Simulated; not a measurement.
# ClRu2Si2, PBE with spin-orbit coupling: a self-consistent calculation at fixed positions

Program: an electronic-structure code (development build), plane waves with its own PAW datasets. The cell is a known structure type with other elements put in, then strained and with its atoms displaced. It was generated, and needn't be a real material.

## Input

Lengths are in Å, energies in eV and positions fractional. Keys for the starting density, mixing and convergence are left out.

```yaml
crystal:
  lattice:
    - [-0.020381, 4.06273, -0.01095]
    - [4.271733, -0.020381, 0.093972]
    - [2.01876, 2.033633, -4.687923]
  atoms:
    - { symbol: Cl, position: [0.000497, 0.013987, 0.995922] }
    - { symbol: Ru, position: [0.750831, 0.252015, 0.506254], spin: 2, spin_axis: [0.36743, 0.37013, -0.85323] }
    - { symbol: Ru, position: [0.258793, 0.792894, 0.500511], spin: 2, spin_axis: [0.36743, 0.37013, -0.85323] }
    - { symbol: Si, position: [0.361104, 0.333754, 0.28515] }
    - { symbol: Si, position: [0.655883, 0.614014, 0.703583] }
kpoints:
  mp_grid: { grid: [5, 5, 4], shift: [0.0, 0.5, 0.5] }
magnetization:
  noncollinear: true
  spin_orbit: true
scf:
  occupations: { method: fermi_dirac }
hamiltonian:
  pseudopotentials: { kind: paw_fr }
  xc: pbe
basis:
  ecutwfc: 420
```

## Result

- Free energy: -14110.0929 eV per cell, -2822.0186 eV per atom (its zero depends on the PAW datasets)
- Energy extrapolated to zero smearing: -14110.0190 eV per cell
- Valence electrons: 47
- k-points at the start of the run: 100
- Spin: spinor wavefunctions, with every site's spin moment under 0.01 μB

Electrons near each atom are the smooth valence density's integral over a sphere (radii in Å: Cl 1.28, Ru 1.40, Si 1.40). The spheres may overlap, only waves up to 11 Å⁻¹ are summed, and the values aren't ionic charges.

| Atom | Electrons |
|---|---|
| Cl 1 | 6.07 |
| Ru 2 | 15.56 |
| Ru 3 | 15.54 |
| Si 4 | 4.08 |
| Si 5 | 4.14 |

Long-wave Fourier components of the smooth valence density, as its integral over the cell times exp(-iG·r), in electrons:

| h k l | d, Å | Re | Im |
|---|---|---|---|
| 0 0 1 | 4.726 | -21.7 | 0.63 |
| 0 1 0 | 3.957 | 5.23 | -1.24 |
| 0 1 1 | 3.827 | -0.05 | -0.28 |
| 1 0 1 | 3.739 | 2.48 | 0.11 |
| 1 0 0 | 3.726 | 1.83 | 0.12 |
| 1 -1 0 | 2.957 | -13.5 | -2.35 |
| 1 1 1 | 2.929 | -13.1 | 3.76 |
| 0 1 -1 | 2.591 | 1.58 | 0.23 |
| 1 -1 1 | 2.546 | 18.4 | 1.86 |
| 1 1 0 | 2.520 | 17.9 | -3.05 |
| 1 0 2 | 2.496 | 3.82 | 0.11 |
| 1 0 -1 | 2.484 | 4.29 | -0.15 |
| 0 1 2 | 2.483 | 5.12 | -0.03 |
| 1 -1 -1 | 2.469 | 17.7 | 2.38 |

This state isn't known to be the ground state.
